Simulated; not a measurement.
# OsHfNi4, PBE with spin-orbit coupling: a self-consistent calculation at fixed positions

Program: an electronic-structure code (development build), plane waves with its own PAW datasets. The cell is a crystal's, with a point defect. It was generated, and needn't be a real material.

## Input

Lengths are in Å, energies in eV and positions fractional. Keys for the starting density, mixing and convergence are left out.

```yaml
crystal:
  lattice:
    - [0.127539, 3.27982, 3.298978]
    - [3.508933, -0.011839, 3.438356]
    - [3.45729, 3.367555, 0.039804]
  atoms:
    - { symbol: Os, position: [0.993254, 0.008616, 0.988755] }
    - { symbol: Hf, position: [0.255619, 0.256004, 0.247174] }
    - { symbol: Ni, position: [0.627142, 0.624976, 0.62152] }
    - { symbol: Ni, position: [0.124075, 0.632653, 0.625622] }
    - { symbol: Ni, position: [0.640845, 0.618402, 0.114365] }
    - { symbol: Ni, position: [0.628867, 0.117956, 0.632242] }
kpoints:
  mp_grid: { grid: [5, 5, 5], shift: [0.5, 0.5, 0.0] }
magnetization:
  noncollinear: true
  spin_orbit: true
scf:
  occupations: { method: fermi_dirac }
hamiltonian:
  pseudopotentials: { kind: paw_fr }
  xc: pbe
basis:
  ecutwfc: 420
```

## Result

- Free energy: -50515.3245 eV per cell, -8419.2207 eV per atom (its zero depends on the PAW datasets)
- Energy extrapolated to zero smearing: -50515.1889 eV per cell
- Valence electrons: 114
- k-points at the start of the run: 63
- Spin: spinor wavefunctions, with every site's spin moment under 0.01 μB

Electrons near each atom are the smooth valence density's integral over a sphere (radii in Å: Os 1.40, Hf 1.40, Ni 1.38). The spheres may overlap, only waves up to 11 Å⁻¹ are summed, and the values aren't ionic charges.

| Atom | Electrons |
|---|---|
| Os 1 | 14.72 |
| Hf 2 | 24.13 |
| Ni 3 | 18.09 |
| Ni 4 | 18.15 |
| Ni 5 | 18.11 |
| Ni 6 | 18.09 |

Long-wave Fourier components of the smooth valence density, as its integral over the cell times exp(-iG·r), in electrons:

| h k l | d, Å | Re | Im |
|---|---|---|---|
| 0 1 0 | 3.962 | -10.3 | 1.14 |
| 1 1 1 | 3.942 | -9.72 | 0.21 |
| 0 0 1 | 3.884 | -8.75 | 3.08 |
| 1 0 0 | 3.749 | -9.25 | 3.29 |
| 0 1 1 | 3.415 | -10.5 | 0.48 |
| 1 1 0 | 3.344 | -9.18 | 1.26 |
| 1 0 1 | 3.328 | -9.02 | 1.51 |
| 1 2 1 | 2.456 | 21.9 | -2.22 |
| 1 1 2 | 2.412 | 21.5 | -2.38 |
| 0 1 -1 | 2.396 | 21.4 | -3.23 |
| 1 -1 0 | 2.356 | 20.9 | -0.97 |
| 1 0 -1 | 2.328 | 20.8 | 0.73 |
| 2 1 1 | 2.323 | 20.5 | -1.73 |
| 1 2 2 | 2.089 | 21.4 | -25.9 |

This state isn't known to be the ground state.
